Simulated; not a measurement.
# Zn6P4, r2SCAN: a self-consistent calculation at fixed positions

Program: an electronic-structure code (development build), plane waves with its own PAW datasets. The cell is strained, with displaced atoms. It was generated, and needn't be a real material.

## Input

Lengths are in Å, energies in eV and positions fractional. Keys for the starting density, mixing and convergence are left out.

```yaml
crystal:
  lattice:
    - [5.47205, 0.065667, 0.07547]
    - [0.065667, 5.956328, -0.050127]
    - [0.07547, -0.050127, 5.820652]
  atoms:
    - { symbol: Zn, position: [0.02762, 0.484787, 0.469448] }
    - { symbol: Zn, position: [0.961085, 0.512208, 0.950717] }
    - { symbol: Zn, position: [0.485704, 0.004506, 0.460055] }
    - { symbol: Zn, position: [0.010669, 0.063431, 0.500194] }
    - { symbol: Zn, position: [0.571988, 0.983086, 0.970763] }
    - { symbol: Zn, position: [0.511329, 0.452302, 0.988929] }
    - { symbol: P, position: [0.27308, 0.279271, 0.17408] }
    - { symbol: P, position: [0.261274, 0.768483, 0.720523] }
    - { symbol: P, position: [0.710781, 0.740815, 0.212474] }
    - { symbol: P, position: [0.749089, 0.282026, 0.75366] }
kpoints:
  mp_grid: { grid: [4, 3, 3], shift: [0.5, 0.0, 0.5] }
magnetization:
  spin_polarized: false
scf:
  occupations: { method: fermi_dirac }
  lower_state_search: "off"
hamiltonian:
  pseudopotentials: { kind: paw }
  xc: r2scan
basis:
  ecutwfc: 500
```

## Result

- Free energy: -22988.7173 eV per cell, -2298.8717 eV per atom (its zero depends on the PAW datasets)
- Energy extrapolated to zero smearing: -22988.7014 eV per cell
- Valence electrons: 92
- k-points at the start of the run: 18
- Spin: not polarised

Electrons near each atom are the smooth valence density's integral over a sphere (radii in Å: Zn 1.40, P 1.39). The spheres may overlap, only waves up to 11 Å⁻¹ are summed, and the values aren't ionic charges.

| Atom | Electrons |
|---|---|
| Zn 1 | 11.20 |
| Zn 2 | 11.54 |
| Zn 3 | 11.25 |
| Zn 4 | 11.20 |
| Zn 5 | 11.44 |
| Zn 6 | 12.03 |
| P 7 | 4.87 |
| P 8 | 4.46 |
| P 9 | 4.71 |
| P 10 | 5.00 |

Long-wave Fourier components of the smooth valence density, as its integral over the cell times exp(-iG·r), in electrons:

| h k l | d, Å | Re | Im |
|---|---|---|---|
| 0 1 0 | 5.954 | -1.62 | -6.49 |
| 0 0 1 | 5.818 | 1.94 | 1.71 |
| 1 0 0 | 5.470 | -1.13 | 4.30 |
| 0 1 -1 | 4.198 | -18.0 | 4.44 |
| 0 1 1 | 4.126 | -18.1 | 0.55 |
| 1 1 0 | 4.076 | -19.4 | -1.43 |
| 1 0 1 | 4.040 | -20.9 | 12.2 |
| 1 -1 0 | 3.982 | -17.7 | 3.03 |
| 1 0 -1 | 3.932 | -16.8 | 7.97 |
| 1 1 1 | 3.351 | 0.22 | 16.3 |
| 1 -1 1 | 3.335 | 4.80 | -13.3 |
| 1 1 -1 | 3.325 | -1.07 | -0.93 |
| 1 -1 -1 | 3.239 | 1.74 | 2.29 |
| 0 2 0 | 2.977 | 39.0 | 2.05 |

This state isn't known to be the ground state.
